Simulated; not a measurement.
# NbBr, r2SCANh: a self-consistent calculation at fixed positions

Program: an electronic-structure code (development build), plane waves with its own PAW datasets. The cell is a known structure type with other elements put in, at an estimated volume. It was generated, and needn't be a real material.

## Input

Lengths are in Å, energies in eV and positions fractional. Keys for the starting density, mixing and convergence are left out.

```yaml
crystal:
  lattice:
    - [4.960461, 0.0, 0.0]
    - [0.0, 7.7545, 0.0]
    - [0.0, 0.0, 4.607582]
  atoms:
    - { symbol: Nb, position: [0.0, 0.0, 0.0], spin: 1.0 }
    - { symbol: Br, position: [0.5, 0.0, 0.0] }
kpoints:
  mp_grid: { grid: [4, 3, 4], shift: [0, 0, 0] }
magnetization:
  spin_polarized: true
scf:
  occupations: { method: fermi_dirac }
hamiltonian:
  pseudopotentials: { kind: paw }
  xc: r2scanh
basis:
  ecutwfc: 500
```

## Result

- Free energy: -7353.4651 eV per cell, -3676.7326 eV per atom (its zero depends on the PAW datasets)
- Energy extrapolated to zero smearing: -7353.4586 eV per cell
- Valence electrons: 20
- k-points at the start of the run: 18
- Spin: collinear
- Total spin moment of the cell: about 4.0 μB

Electrons near each atom are the smooth valence density's integral over a sphere (radii in Å: Nb 1.40, Br 1.40). The spheres may overlap, only waves up to 11 Å⁻¹ are summed, and the values aren't ionic charges. The spin moments are the program's own, from other spheres that don't overlap.

| Atom | Electrons | Spin moment, μB |
|---|---|---|
| Nb 1 | 11.24 | 2.08 |
| Br 2 | 6.27 | -0.05 |

Long-wave Fourier components of the smooth valence density, as its integral over the cell times exp(-iG·r), in electrons:

| h k l | d, Å | Re | Im |
|---|---|---|---|
| 0 1 0 | 7.755 | 17.7 | 0.00 |
| 1 0 0 | 4.960 | 4.82 | 0.00 |
| 0 0 1 | 4.608 | 14.3 | 0.00 |
| 1 1 0 | 4.179 | 4.58 | 0.00 |
| 1 -1 0 | 4.179 | 4.58 | 0.00 |
| 0 1 1 | 3.961 | 12.8 | 0.00 |
| 0 1 -1 | 3.961 | 12.9 | 0.00 |
| 0 2 0 | 3.877 | 12.6 | 0.00 |
| 1 0 1 | 3.376 | 4.23 | 0.00 |
| 1 0 -1 | 3.376 | 4.23 | 0.00 |
| 1 1 1 | 3.095 | 4.05 | 0.00 |
| 1 1 -1 | 3.095 | 4.10 | 0.00 |
| 1 -1 1 | 3.095 | 4.10 | 0.00 |
| 1 -1 -1 | 3.095 | 4.05 | 0.00 |

This state isn't known to be the ground state.
